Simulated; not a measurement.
# Ca6Te2N6, r2SCAN: a self-consistent calculation at fixed positions

Program: an electronic-structure code (development build), plane waves with its own PAW datasets. The cell is a slab in vacuum. It was generated, and needn't be a real material.

## Input

Lengths are in Å, energies in eV and positions fractional. Keys for the starting density, mixing and convergence are left out.

```yaml
crystal:
  lattice:
    - [5.313249, 0.0, 0.0]
    - [-0.043538, 7.137007, 0.0]
    - [0.0, 0.0, 23.08821559]
  atoms:
    - { symbol: Ca, position: [0.74952, 0.089159, 0.39352762] }
    - { symbol: Ca, position: [0.255033, 0.805367, 0.45315653] }
    - { symbol: Ca, position: [0.743458, 0.079158, 0.54456553] }
    - { symbol: Ca, position: [0.24029, 0.661903, 0.59838326] }
    - { symbol: Ca, position: [0.240778, 0.317664, 0.47306873] }
    - { symbol: Ca, position: [0.753772, 0.614566, 0.37731751] }
    - { symbol: Te, position: [0.768254, 0.603453, 0.51703117] }
    - { symbol: Te, position: [0.21774, 0.115194, 0.63184682] }
    - { symbol: "N", position: [0.764326, 0.793009, 0.46192197] }
    - { symbol: "N", position: [0.251698, 0.112394, 0.38660677] }
    - { symbol: "N", position: [0.731243, 0.67939, 0.59708835] }
    - { symbol: "N", position: [0.222878, 0.050626, 0.55646356] }
    - { symbol: "N", position: [0.236712, 0.556826, 0.36815318] }
    - { symbol: "N", position: [0.737146, 0.345145, 0.48125693] }
kpoints:
  mp_grid: { grid: [4, 3, 1], shift: [0.0, 0.5, 0.0] }
magnetization:
  spin_polarized: false
scf:
  occupations: { method: fermi_dirac }
  lower_state_search: "off"
hamiltonian:
  pseudopotentials: { kind: paw }
  xc: r2scan
efield:
  axis: 3
  dipole_correction: true
basis:
  ecutwfc: 500
```

## Result

- Free energy: -27227.7071 eV per cell, -1944.8362 eV per atom (its zero depends on the PAW datasets)
- Energy extrapolated to zero smearing: -27227.5856 eV per cell
- Valence electrons: 122
- k-points at the start of the run: 7
- Spin: not polarised

Electrons near each atom are the smooth valence density's integral over a sphere (radii in Å: Ca 1.40, Te 1.40, N 1.02). The spheres may overlap, only waves up to 11 Å⁻¹ are summed, and the values aren't ionic charges.

| Atom | Electrons |
|---|---|
| Ca 1 | 8.34 |
| Ca 2 | 8.44 |
| Ca 3 | 8.41 |
| Ca 4 | 8.33 |
| Ca 5 | 8.44 |
| Ca 6 | 8.42 |
| Te 7 | 14.80 |
| Te 8 | 14.52 |
| N 9 | 4.99 |
| N 10 | 4.46 |
| N 11 | 4.72 |
| N 12 | 4.96 |
| N 13 | 4.39 |
| N 14 | 4.79 |

Long-wave Fourier components of the smooth valence density, as its integral over the cell times exp(-iG·r), in electrons:

| h k l | d, Å | Re | Im |
|---|---|---|---|
| 0 0 1 | 23.088 | -104 | 0.18 |
| 0 0 2 | 11.544 | 58.8 | -0.01 |
| 0 0 3 | 7.696 | -12.0 | -0.33 |
| 0 1 0 | 7.137 | 2.96 | 5.60 |
| 0 1 1 | 6.819 | 2.01 | 1.33 |
| 0 1 -1 | 6.819 | -3.79 | -13.3 |
| 0 1 2 | 6.071 | -6.57 | -2.34 |
| 0 1 -2 | 6.071 | -1.55 | 15.1 |
| 0 0 4 | 5.772 | -15.0 | 0.29 |
| 1 0 0 | 5.313 | 5.36 | -0.67 |
| 0 1 3 | 5.233 | 7.89 | -1.76 |
| 0 1 -3 | 5.233 | 10.4 | -8.50 |
| 1 0 1 | 5.178 | 6.19 | -1.49 |
| 1 0 -1 | 5.178 | -14.7 | -5.07 |

This state isn't known to be the ground state.
